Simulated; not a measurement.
# IrNb, a composed functional: a self-consistent calculation at fixed positions

Program: an electronic-structure code (development build), plane waves with its own PAW datasets. The system is an isolated atom, molecule or cluster in a periodic box.

## Input

Lengths are in Å, energies in eV and positions fractional. Keys for the starting density, mixing and convergence are left out.

```yaml
crystal:
  lattice:
    - [12.392495, 0.0, 0.0]
    - [0.0, 13.395686, 0.0]
    - [0.0, 0.0, 11.313833]
  atoms:
    - { symbol: Ir, position: [0.381956947, 0.359099689, 0.563668561], spin: 3.0 }
    - { symbol: Nb, position: [0.618043053, 0.640900311, 0.436331439], spin: 5.0 }
kpoints:
  mp_grid: { grid: [1, 1, 1], shift: [0.0, 0.0, 0.0] }
magnetization:
  spin_polarized: true
scf:
  occupations: { method: gaussian, width: 0.1465 }
hamiltonian:
  pseudopotentials: { kind: paw }
  xc: { exchange: r2scan, correlation: pbe }
basis:
  ecutwfc: 500
```

## Result

- Free energy: -16496.0553 eV per cell, -8248.0276 eV per atom (its zero depends on the PAW datasets)
- Energy extrapolated to zero smearing: -16496.0527 eV per cell
- Valence electrons: 30
- k-points at the start of the run: 1
- Spin: collinear
- Total spin moment of the cell: about -2.0 μB

Electrons near each atom are the smooth valence density's integral over a sphere (radii in Å: Ir 1.40, Nb 1.40). The spheres may overlap, only waves up to 11 Å⁻¹ are summed, and the values aren't ionic charges. The spin moments are the program's own, from other spheres that don't overlap.

| Atom | Electrons | Spin moment, μB |
|---|---|---|
| Ir 1 | 15.33 | 2.79 |
| Nb 2 | 11.07 | -4.44 |

Long-wave Fourier components of the smooth valence density, as its integral over the cell times exp(-iG·r), in electrons:

| h k l | d, Å | Re | Im |
|---|---|---|---|
| 0 1 0 | 13.396 | -18.4 | -3.28 |
| 1 0 0 | 12.393 | -21.2 | -2.86 |
| 0 0 1 | 11.314 | -26.3 | 1.64 |
| 1 1 0 | 9.097 | -1.52 | 4.27 |
| 1 -1 0 | 9.097 | 27.5 | -0.58 |
| 0 1 1 | 8.643 | 24.4 | 1.91 |
| 0 1 -1 | 8.643 | 7.81 | 4.05 |
| 1 0 1 | 8.355 | 25.8 | 1.39 |
| 1 0 -1 | 8.355 | 11.5 | 3.76 |
| 1 1 1 | 7.089 | -8.98 | -3.89 |
| 1 1 -1 | 7.089 | 11.7 | -3.80 |
| 1 -1 1 | 7.089 | -22.7 | 2.11 |
| 1 -1 -1 | 7.089 | -25.7 | -1.00 |
| 0 2 0 | 6.698 | -5.17 | 4.00 |

This state isn't known to be the ground state.
